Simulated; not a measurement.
# As2Rh2La2, LDA: a self-consistent calculation at fixed positions

Program: an electronic-structure code (development build), plane waves with its own PAW datasets. The cell is strained, with displaced atoms. It was generated, and needn't be a real material.

## Input

Lengths are in Å, energies in eV and positions fractional. Keys for the starting density, mixing and convergence are left out.

```yaml
crystal:
  lattice:
    - [0.056352, 3.953391, 0.012996]
    - [4.146312, 0.056352, 0.123311]
    - [1.881186, 1.981671, -7.227215]
  atoms:
    - { symbol: As, position: [0.037967, 0.017314, 0.994688] }
    - { symbol: As, position: [0.79239, 0.230585, 0.497839] }
    - { symbol: Rh, position: [0.164931, 0.151487, 0.663395], spin: 1, spin_axis: [0.24347, 0.25648, -0.93538] }
    - { symbol: Rh, position: [0.915437, 0.480527, 0.167629], spin: 1, spin_axis: [0.24347, 0.25648, -0.93538] }
    - { symbol: La, position: [0.560989, 0.547398, 0.848512] }
    - { symbol: La, position: [0.366351, 0.876319, 0.323161] }
kpoints:
  mp_grid: { grid: [5, 5, 3], shift: [0.0, 0.5, 0.0] }
magnetization:
  noncollinear: true
  spin_orbit: false
scf:
  occupations: { method: fermi_dirac, width: 0.0594 }
hamiltonian:
  pseudopotentials: { kind: paw }
  xc: lda
basis:
  ecutwfc: 420
```

## Result

- Free energy: -34262.9133 eV per cell, -5710.4855 eV per atom (its zero depends on the PAW datasets)
- Energy extrapolated to zero smearing: -34262.8953 eV per cell
- Valence electrons: 86
- k-points at the start of the run: 38
- Spin: spinor wavefunctions, with every site's spin moment under 0.01 μB

Electrons near each atom are the smooth valence density's integral over a sphere (radii in Å: As 1.40, Rh 1.40, La 1.40). The spheres may overlap, only waves up to 11 Å⁻¹ are summed, and the values aren't ionic charges.

| Atom | Electrons |
|---|---|
| As 1 | 14.61 |
| As 2 | 14.73 |
| Rh 3 | 16.71 |
| Rh 4 | 16.60 |
| La 5 | 8.34 |
| La 6 | 8.36 |

Long-wave Fourier components of the smooth valence density, as its integral over the cell times exp(-iG·r), in electrons:

| h k l | d, Å | Re | Im |
|---|---|---|---|
| 0 0 1 | 7.285 | 0.88 | -0.69 |
| 0 1 0 | 4.046 | 6.38 | -19.3 |
| 0 1 1 | 3.921 | 4.69 | 23.7 |
| 1 0 0 | 3.819 | 22.6 | 1.80 |
| 1 0 1 | 3.809 | 18.5 | -6.46 |
| 0 0 2 | 3.643 | 5.53 | -11.1 |
| 0 1 -1 | 3.248 | -12.3 | 3.47 |
| 1 0 -1 | 3.073 | -1.08 | 1.41 |
| 0 1 2 | 3.062 | 1.38 | -5.56 |
| 1 0 2 | 3.058 | 5.44 | -7.86 |
| 1 1 1 | 2.899 | 0.52 | 6.16 |
| 1 -1 0 | 2.820 | 1.44 | -3.03 |
| 1 1 0 | 2.737 | 9.16 | -25.1 |
| 1 -1 1 | 2.663 | 9.13 | 15.5 |

This state isn't known to be the ground state.
